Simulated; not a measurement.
# RhOF, PBEsol: a self-consistent calculation at fixed positions

Program: an electronic-structure code (development build), plane waves with its own PAW datasets. The system is an isolated atom, molecule or cluster in a periodic box.

## Input

Lengths are in Å, energies in eV and positions fractional. Keys for the starting density, mixing and convergence are left out.

```yaml
crystal:
  lattice:
    - [13.733794, 0.0, 0.0]
    - [0.0, 14.43776, 0.0]
    - [0.0, 0.0, 12.299451]
  atoms:
    - { symbol: Rh, position: [0.450531652, 0.452033072, 0.490063365], spin: 1 }
    - { symbol: O, position: [0.565401029, 0.413408478, 0.485281201] }
    - { symbol: F, position: [0.434598971, 0.586591522, 0.514718799] }
kpoints:
  mp_grid: { grid: [1, 1, 1], shift: [0.0, 0.0, 0.0] }
magnetization:
  spin_polarized: true
scf:
  occupations: { method: fermi_dirac }
hamiltonian:
  pseudopotentials: { kind: paw }
  xc: pbesol
basis:
  ecutwfc: 420
```

## Result

- Free energy: -7693.4997 eV per cell, -2564.4999 eV per atom (its zero depends on the PAW datasets)
- Energy extrapolated to zero smearing: -7693.4920 eV per cell
- Valence electrons: 30
- k-points at the start of the run: 1
- Spin: collinear
- Total spin moment of the cell: about 2.0 μB

Electrons near each atom are the smooth valence density's integral over a sphere (radii in Å: Rh 1.40, O 0.95, F 0.96). The spheres may overlap, only waves up to 11 Å⁻¹ are summed, and the values aren't ionic charges. The spin moments are the program's own, from other spheres that don't overlap.

| Atom | Electrons | Spin moment, μB |
|---|---|---|
| Rh 1 | 16.56 | 0.63 |
| O 2 | 5.58 | 0.51 |
| F 3 | 6.59 | 0.04 |

Long-wave Fourier components of the smooth valence density, as its integral over the cell times exp(-iG·r), in electrons:

| h k l | d, Å | Re | Im |
|---|---|---|---|
| 0 1 0 | 14.438 | -26.8 | -4.20 |
| 1 0 0 | 13.734 | -27.5 | -5.33 |
| 0 0 1 | 12.300 | -29.1 | -0.89 |
| 1 1 0 | 9.951 | 25.9 | 8.87 |
| 1 -1 0 | 9.951 | 23.3 | 1.02 |
| 0 1 1 | 9.363 | 25.1 | 4.89 |
| 0 1 -1 | 9.363 | 26.9 | 3.21 |
| 1 0 1 | 9.162 | 26.9 | 6.00 |
| 1 0 -1 | 9.162 | 26.5 | 4.34 |
| 1 1 1 | 7.736 | -24.5 | -9.26 |
| 1 1 -1 | 7.736 | -25.9 | -7.90 |
| 1 -1 1 | 7.736 | -23.6 | -1.91 |
| 1 -1 -1 | 7.736 | -21.7 | -0.12 |
| 0 2 0 | 7.219 | 18.4 | 7.58 |

This state isn't known to be the ground state.
